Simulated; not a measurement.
# Hf4Au2, a composed functional: a self-consistent calculation at fixed positions

Program: an electronic-structure code (development build), plane waves with its own PAW datasets. The cell is strained, with displaced atoms. It was generated, and needn't be a real material.

## Input

Lengths are in Å, energies in eV and positions fractional. Keys for the starting density, mixing and convergence are left out.

```yaml
crystal:
  lattice:
    - [-0.036906, 6.412403, 0.080191]
    - [3.210203, -0.018453, 0.080269]
    - [1.451709, 1.521861, -5.776847]
  atoms:
    - { symbol: Hf, position: [0.169457, 0.357167, 0.330176] }
    - { symbol: Hf, position: [0.654627, 0.308676, 0.341649] }
    - { symbol: Hf, position: [0.363687, 0.664536, 0.666126] }
    - { symbol: Hf, position: [0.853904, 0.736211, 0.681983] }
    - { symbol: Au, position: [0.96192, 0.010969, 0.00242] }
    - { symbol: Au, position: [0.461822, 0.019538, 0.029861] }
kpoints:
  mp_grid: { grid: [2, 4, 2], shift: [0, 0, 0] }
magnetization:
  spin_polarized: false
scf:
  occupations: { method: fermi_dirac }
hamiltonian:
  pseudopotentials: { kind: paw }
  xc:
    exchange: hjs_pbesol
    correlation: pbesol
    exx: { coeff: 0.289, omega: 0.167 }
basis:
  ecutwfc: 420
```

## Result

The hybrid ran on the mesh above. Its free energy and density were then corrected to a 3×6×3 mesh, by adding the change that a PBEsol run showed between the two meshes.

- Free energy: -88648.4972 eV per cell, -14774.7495 eV per atom (its zero depends on the PAW datasets)
- Valence electrons: 142
- k-points at the start of the run: 12
- Spin: not polarised

Electrons near each atom are the smooth valence density's integral over a sphere (radii in Å: Hf 1.40, Au 1.40). The spheres may overlap, only waves up to 11 Å⁻¹ are summed, and the values aren't ionic charges.

| Atom | Electrons |
|---|---|
| Hf 1 | 23.99 |
| Hf 2 | 24.04 |
| Hf 3 | 24.00 |
| Hf 4 | 24.01 |
| Au 5 | 18.05 |
| Au 6 | 18.06 |

Long-wave Fourier components of the smooth valence density, as its integral over the cell times exp(-iG·r), in electrons:

| h k l | d, Å | Re | Im |
|---|---|---|---|
| 1 0 0 | 6.222 | -2.96 | -0.24 |
| 0 0 1 | 5.830 | -12.0 | -1.97 |
| 1 0 1 | 4.886 | -0.17 | 3.95 |
| 1 0 -1 | 3.818 | 6.68 | -2.54 |
| 0 1 0 | 3.132 | -3.86 | 0.16 |
| 2 0 0 | 3.111 | -1.49 | 14.3 |
| 2 0 1 | 3.071 | -24.0 | 16.4 |
| 0 1 1 | 3.054 | -17.5 | 1.80 |
| 1 0 2 | 2.926 | -3.17 | 3.78 |
| 0 0 2 | 2.915 | -13.2 | -2.26 |
| 1 -1 0 | 2.873 | 4.23 | 5.72 |
| 1 1 1 | 2.814 | -3.39 | -0.97 |
| 1 1 0 | 2.729 | 2.00 | 12.8 |
| 1 -1 -1 | 2.674 | 2.06 | -13.9 |

This state isn't known to be the ground state.
